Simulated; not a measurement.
# In6Se8, r2SCAN: a self-consistent calculation at fixed positions

Program: an electronic-structure code (development build), plane waves with its own PAW datasets. The cell is a known structure type with other elements put in, then strained and with its atoms displaced. It was generated, and needn't be a real material.

## Input

Lengths are in Å, energies in eV and positions fractional. Keys for the starting density, mixing and convergence are left out.

```yaml
crystal:
  lattice:
    - [0.104705, 5.51675, 5.483012]
    - [5.521851, 0.052321, 5.535396]
    - [5.561273, 5.608556, 0.012899]
  atoms:
    - { symbol: In, position: [0.006069, 0.99463, 0.980332] }
    - { symbol: In, position: [0.248656, 0.24698, 0.239729] }
    - { symbol: In, position: [0.608625, 0.624883, 0.618039] }
    - { symbol: In, position: [0.123606, 0.614288, 0.625247] }
    - { symbol: In, position: [0.639435, 0.617432, 0.124054] }
    - { symbol: In, position: [0.61898, 0.102717, 0.637732] }
    - { symbol: Se, position: [0.373648, 0.410814, 0.368603] }
    - { symbol: Se, position: [0.400773, 0.883482, 0.863092] }
    - { symbol: Se, position: [0.39003, 0.371471, 0.830037] }
    - { symbol: Se, position: [0.854703, 0.423394, 0.867884] }
    - { symbol: Se, position: [0.84903, 0.386964, 0.405239] }
    - { symbol: Se, position: [0.870639, 0.848067, 0.864305] }
    - { symbol: Se, position: [0.353816, 0.870555, 0.393231] }
    - { symbol: Se, position: [0.862572, 0.856203, 0.423376] }
kpoints:
  mp_grid: { grid: [3, 3, 3], shift: [0.0, 0.5, 0.5] }
magnetization:
  spin_polarized: false
scf:
  occupations: { method: cold, width: 0.047 }
  lower_state_search: "off"
hamiltonian:
  pseudopotentials: { kind: paw }
  xc: r2scan
basis:
  ecutwfc: 500
```

## Result

- Free energy: -77501.0872 eV per cell, -5535.7919 eV per atom (its zero depends on the PAW datasets)
- Energy extrapolated to zero smearing: -77501.0862 eV per cell
- Valence electrons: 206
- k-points at the start of the run: 14
- Spin: not polarised

Electrons near each atom are the smooth valence density's integral over a sphere (radii in Å: In 1.40, Se 1.40). The spheres may overlap, only waves up to 11 Å⁻¹ are summed, and the values aren't ionic charges.

| Atom | Electrons |
|---|---|
| In 1 | 11.46 |
| In 2 | 11.57 |
| In 3 | 11.56 |
| In 4 | 11.70 |
| In 5 | 11.56 |
| In 6 | 11.65 |
| Se 7 | 15.20 |
| Se 8 | 15.30 |
| Se 9 | 15.27 |
| Se 10 | 15.25 |
| Se 11 | 15.24 |
| Se 12 | 15.28 |
| Se 13 | 15.26 |
| Se 14 | 15.22 |

Long-wave Fourier components of the smooth valence density, as its integral over the cell times exp(-iG·r), in electrons:

| h k l | d, Å | Re | Im |
|---|---|---|---|
| 1 1 1 | 6.427 | -15.5 | -13.5 |
| 0 0 1 | 6.406 | -14.0 | 17.1 |
| 0 1 0 | 6.346 | -12.3 | 14.4 |
| 1 0 0 | 6.266 | -9.95 | 9.03 |
| 1 0 1 | 5.535 | -4.90 | 0.62 |
| 1 1 0 | 5.502 | -5.49 | -0.61 |
| 0 1 1 | 5.487 | -0.65 | 1.05 |
| 1 1 2 | 3.949 | 20.7 | -6.75 |
| 0 1 -1 | 3.917 | 20.0 | -4.96 |
| 1 2 1 | 3.909 | 20.8 | 2.68 |
| 2 1 1 | 3.888 | 19.1 | 3.45 |
| 1 0 -1 | 3.862 | 20.3 | 2.17 |
| 1 -1 0 | 3.847 | 18.9 | -8.58 |
| 1 0 2 | 3.361 | 25.6 | 27.0 |

This state isn't known to be the ground state.
